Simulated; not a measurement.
# Ho, r2SCAN: a self-consistent calculation at fixed positions

Program: an electronic-structure code (development build), plane waves with its own PAW datasets. The system is an isolated atom, molecule or cluster in a periodic box.

## Input

Lengths are in Å, energies in eV and positions fractional. Keys for the starting density, mixing and convergence are left out.

```yaml
crystal:
  lattice:
    - [8.937242, 0.0, 0.0]
    - [0.0, 10.119514, 0.0]
    - [0.0, 0.0, 9.759045]
  atoms:
    - { symbol: Ho, position: [0.988416, 0.41157, 0.225406] }
kpoints:
  mp_grid: { grid: [1, 1, 1], shift: [0.0, 0.0, 0.0] }
magnetization:
  spin_polarized: false
scf:
  occupations: { method: gaussian, width: 0.0127 }
  lower_state_search: standard
hamiltonian:
  pseudopotentials: { kind: paw }
  xc: r2scan
basis:
  ecutwfc: 500
```

## Result

- Free energy: -11325.1937 eV per cell, -11325.1937 eV per atom (its zero depends on the PAW datasets)
- Energy extrapolated to zero smearing: -11325.1829 eV per cell
- Valence electrons: 21
- k-points at the start of the run: 1
- Spin: not polarised

Electrons near each atom are the smooth valence density's integral over a sphere (radii in Å: Ho 1.40). The spheres may overlap, only waves up to 11 Å⁻¹ are summed, and the values aren't ionic charges.

| Atom | Electrons |
|---|---|
| Ho 1 | 18.81 |

Long-wave Fourier components of the smooth valence density, as its integral over the cell times exp(-iG·r), in electrons:

| h k l | d, Å | Re | Im |
|---|---|---|---|
| 0 1 0 | 10.120 | -16.9 | -10.5 |
| 0 0 1 | 9.759 | 3.04 | -19.5 |
| 1 0 0 | 8.937 | 19.5 | 1.42 |
| 0 1 1 | 7.025 | -12.3 | 14.3 |
| 0 1 -1 | 7.025 | 7.34 | -17.3 |
| 1 1 0 | 6.699 | -15.1 | -10.9 |
| 1 -1 0 | 6.699 | -16.5 | 8.64 |
| 1 0 1 | 6.591 | 4.18 | -18.1 |
| 1 0 -1 | 6.591 | 1.51 | 18.5 |
| 1 1 1 | 5.523 | -12.5 | 12.6 |
| 1 1 -1 | 5.523 | 8.11 | -15.8 |
| 1 -1 1 | 5.523 | 5.73 | 16.8 |
| 1 -1 -1 | 5.523 | -10.6 | -14.3 |
| 0 2 0 | 5.060 | 7.69 | 15.5 |

This state isn't known to be the ground state.
